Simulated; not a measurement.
# Ba2Ti2O6, r2SCAN: a self-consistent calculation at fixed positions

Program: an electronic-structure code (development build), plane waves with its own PAW datasets. The cell matches entry 9014774 of the Crystallography Open Database, at 0.989 times its volume per atom.

## Input

Lengths are in Å, energies in eV and positions fractional. Keys for the starting density, mixing and convergence are left out.

```yaml
crystal:
  lattice:
    - [-3.97495963, 2.82381531, 2.8302908]
    - [0.0, -2.82381531, 2.8302908]
    - [-3.97495963, -2.82381531, -2.8302908]
  atoms:
    - { symbol: Ba, position: [0.0, 0.0, 0.0] }
    - { symbol: Ba, position: [0.5, 0.0, 0.5] }
    - { symbol: Ti, position: [0.005, 0.51, 0.495] }
    - { symbol: Ti, position: [0.505, 0.51, 0.995] }
    - { symbol: O, position: [0.245, 0.49, 0.755] }
    - { symbol: O, position: [0.745, 0.49, 0.255] }
    - { symbol: O, position: [0.495, 0.984, 0.005] }
    - { symbol: O, position: [0.995, 0.984, 0.505] }
    - { symbol: O, position: [0.242, 0.49, 0.258] }
    - { symbol: O, position: [0.742, 0.49, 0.758] }
kpoints:
  mp_grid: { grid: [3, 5, 3], shift: [0.0, 0.0, 0.0] }
magnetization:
  spin_polarized: true
scf:
  occupations: { method: fermi_dirac, width: 0.0293 }
hamiltonian:
  pseudopotentials: { kind: paw }
  xc: r2scan
basis:
  ecutwfc: 500
```

## Result

- Free energy: -20367.6265 eV per cell, -2036.7626 eV per atom (its zero depends on the PAW datasets)
- Energy extrapolated to zero smearing: -20367.6265 eV per cell
- Valence electrons: 80
- k-points at the start of the run: 16
- Spin: collinear, with every site's spin moment under 0.01 μB

Electrons near each atom are the smooth valence density's integral over a sphere (radii in Å: Ba 1.40, Ti 1.40, O 0.95). The spheres may overlap, only waves up to 11 Å⁻¹ are summed, and the values aren't ionic charges.

| Atom | Electrons |
|---|---|
| Ba 1 | 7.44 |
| Ba 2 | 7.44 |
| Ti 3 | 11.79 |
| Ti 4 | 11.79 |
| O 5 | 5.75 |
| O 6 | 5.75 |
| O 7 | 5.75 |
| O 8 | 5.75 |
| O 9 | 5.76 |
| O 10 | 5.76 |

Long-wave Fourier components of the smooth valence density, as its integral over the cell times exp(-iG·r), in electrons:

| h k l | d, Å | Re | Im |
|---|---|---|---|
| 0 1 0 | 3.998 | -17.0 | 0.85 |
| 1 0 -1 | 3.998 | -17.0 | 0.85 |
| 1 0 1 | 3.975 | -17.0 | 0.00 |
| 1 1 -1 | 2.830 | 11.0 | -3.54 |
| 1 -1 -1 | 2.824 | 10.9 | 0.00 |
| 1 1 1 | 2.819 | 10.9 | -1.77 |
| 1 -1 1 | 2.819 | 10.9 | 1.77 |
| 2 0 0 | 2.819 | 10.9 | -1.77 |
| 0 0 2 | 2.819 | 10.9 | 1.77 |
| 0 1 -2 | 2.306 | 14.0 | 4.78 |
| 2 1 0 | 2.306 | 14.0 | 4.78 |
| 0 1 2 | 2.302 | 14.1 | 0.00 |
| 2 -1 0 | 2.302 | 14.1 | 0.00 |
| 0 2 0 | 1.999 | 29.4 | 1.61 |

This state isn't known to be the ground state.
